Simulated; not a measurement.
# CuCl2Ca2O2, r2SCAN: a self-consistent calculation at fixed positions

Program: an electronic-structure code (development build), plane waves with its own PAW datasets. The cell is strained, with displaced atoms. It was generated, and needn't be a real material.

## Input

Lengths are in Å, energies in eV and positions fractional. Keys for the starting density, mixing and convergence are left out.

```yaml
crystal:
  lattice:
    - [3.2e-05, 3.812434, 0.002201]
    - [3.827809, 3.2e-05, -0.002392]
    - [1.918568, 1.901957, -7.411431]
  atoms:
    - { symbol: Cu, position: [0.539855, 0.46086, 0.999485], spin: 1.0 }
    - { symbol: Cl, position: [0.324131, 0.314662, 0.363877], spin: 0.0 }
    - { symbol: Cl, position: [0.707736, 0.702938, 0.613687], spin: 0.0 }
    - { symbol: Ca, position: [0.09232, 0.107734, 0.792542], spin: 0.0 }
    - { symbol: Ca, position: [0.908267, 0.914725, 0.202769], spin: 0.0 }
    - { symbol: O, position: [0.515515, 0.001606, 0.992041], spin: 0.0 }
    - { symbol: O, position: [0.985425, 0.494555, 6.2e-05], spin: 0.0 }
kpoints:
  mp_grid: { grid: [5, 5, 3], shift: [0.5, 0.0, 0.5] }
magnetization:
  spin_polarized: true
scf:
  occupations: { method: fermi_dirac, width: 0.0315 }
hamiltonian:
  pseudopotentials: { kind: paw }
  xc: r2scan
basis:
  ecutwfc: 500
```

## Result

- Free energy: -13589.0976 eV per cell, -1941.2997 eV per atom (its zero depends on the PAW datasets)
- Energy extrapolated to zero smearing: -13589.0960 eV per cell
- Valence electrons: 65
- k-points at the start of the run: 38
- Spin: collinear
- Total spin moment of the cell: about 0.0 μB

Electrons near each atom are the smooth valence density's integral over a sphere (radii in Å: Cu 1.40, Cl 1.28, Ca 1.40, O 0.95). The spheres may overlap, only waves up to 11 Å⁻¹ are summed, and the values aren't ionic charges. The spin moments are the program's own, from other spheres that don't overlap.

| Atom | Electrons | Spin moment, μB |
|---|---|---|
| Cu 1 | 19.85 | 0.02 |
| Cl 2 | 6.29 | 0.00 |
| Cl 3 | 6.28 | 0.00 |
| Ca 4 | 8.48 | 0.00 |
| Ca 5 | 8.49 | 0.00 |
| O 6 | 5.78 | 0.01 |
| O 7 | 5.82 | 0.00 |

Long-wave Fourier components of the smooth valence density, as the integral over the cell of the density times exp(-iG·r), in electrons:

| h k l | d, Å | Re | Im |
|---|---|---|---|
| 0 0 1 | 7.411 | 25.6 | -0.21 |
| 0 1 1 | 3.707 | -8.88 | -4.48 |
| 0 0 2 | 3.706 | 14.8 | 0.28 |
| 0 1 0 | 3.705 | -7.59 | -4.64 |
| 1 0 0 | 3.693 | -7.45 | 5.16 |
| 1 0 1 | 3.691 | -8.99 | 4.77 |
| 0 1 2 | 3.028 | -11.7 | -2.61 |
| 0 1 -1 | 3.024 | -11.1 | -4.46 |
| 1 0 -1 | 3.020 | -10.8 | 3.67 |
| 1 0 2 | 3.017 | -12.0 | 4.04 |
| 1 1 1 | 2.701 | 21.5 | -1.39 |
| 1 -1 0 | 2.701 | 19.9 | -6.03 |
| 1 -1 -1 | 2.539 | 3.02 | -5.50 |
| 1 1 2 | 2.538 | 3.60 | -0.47 |

This state isn't known to be the ground state.
